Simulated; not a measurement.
# HoCu5, r2SCAN: a self-consistent calculation at fixed positions

Program: an electronic-structure code (development build), plane waves with its own PAW datasets. The cell matches entry 1524288 of the Crystallography Open Database, at 1.012 times its volume per atom.

## Input

Lengths are in Å, energies in eV and positions fractional. Keys for the starting density, mixing and convergence are left out.

```yaml
crystal:
  lattice:
    - [4.98019441, 0.0, 0.0]
    - [-2.49009721, 4.31297889, 0.0]
    - [0.0, 0.0, 4.03235096]
  atoms:
    - { symbol: Ho, position: [0.0, 0.0, 0.0], spin: 4.0 }
    - { symbol: Cu, position: [0.3333, 0.6667, 0.0], spin: -1.0 }
    - { symbol: Cu, position: [0.6666, 0.3333, 0.0], spin: 1.0 }
    - { symbol: Cu, position: [0.5, 0.0, 0.5], spin: -1.0 }
    - { symbol: Cu, position: [0.5, 0.5, 0.5], spin: 1.0 }
    - { symbol: Cu, position: [0.0, 0.5, 0.5], spin: -1.0 }
kpoints:
  mp_grid: { grid: [4, 4, 5], shift: [0.0, 0.0, 0.5] }
magnetization:
  spin_polarized: true
scf:
  occupations: { method: fermi_dirac }
hamiltonian:
  pseudopotentials: { kind: paw }
  xc: r2scan
basis:
  ecutwfc: 500
```

## Result

- Free energy: -44489.2439 eV per cell, -7414.8740 eV per atom (its zero depends on the PAW datasets)
- Energy extrapolated to zero smearing: -44489.1555 eV per cell
- Valence electrons: 116
- k-points at the start of the run: 42 (the crystal's symmetry wasn't imposed)
- Spin: collinear
- Total spin moment of the cell: about 4.2 μB

Electrons near each atom are the smooth valence density's integral over a sphere (radii in Å: Ho 1.40, Cu 1.40). The spheres may overlap, only waves up to 11 Å⁻¹ are summed, and the values aren't ionic charges. The spin moments are the program's own, from other spheres that don't overlap.

| Atom | Electrons | Spin moment, μB |
|---|---|---|
| Ho 1 | 18.76 | 3.85 |
| Cu 2 | 18.86 | 0.01 |
| Cu 3 | 18.86 | 0.01 |
| Cu 4 | 18.93 | 0.03 |
| Cu 5 | 18.93 | 0.03 |
| Cu 6 | 18.93 | 0.03 |

Long-wave Fourier components of the smooth valence density, as its integral over the cell times exp(-iG·r), in electrons:

| h k l | d, Å | Re | Im |
|---|---|---|---|
| 0 1 0 | 4.313 | -16.8 | 0.00 |
| 1 -1 0 | 4.313 | -16.8 | -0.01 |
| 1 0 0 | 4.313 | -16.8 | -0.01 |
| 0 0 1 | 4.032 | -0.29 | 0.00 |
| 0 1 1 | 2.946 | 13.3 | 0.00 |
| 0 1 -1 | 2.946 | 13.3 | 0.00 |
| 1 -1 1 | 2.946 | 13.3 | 0.00 |
| 1 -1 -1 | 2.946 | 13.3 | 0.00 |
| 1 0 1 | 2.946 | 13.3 | 0.00 |
| 1 0 -1 | 2.946 | 13.3 | 0.00 |
| 1 -2 0 | 2.490 | 24.8 | 0.01 |
| 1 1 0 | 2.490 | 24.8 | 0.01 |
| 2 -1 0 | 2.490 | 24.8 | 0.02 |
| 0 2 0 | 2.156 | 34.2 | 0.00 |

This state isn't known to be the ground state. An open f shell has many self-consistent states, and a run often ends in a higher one.
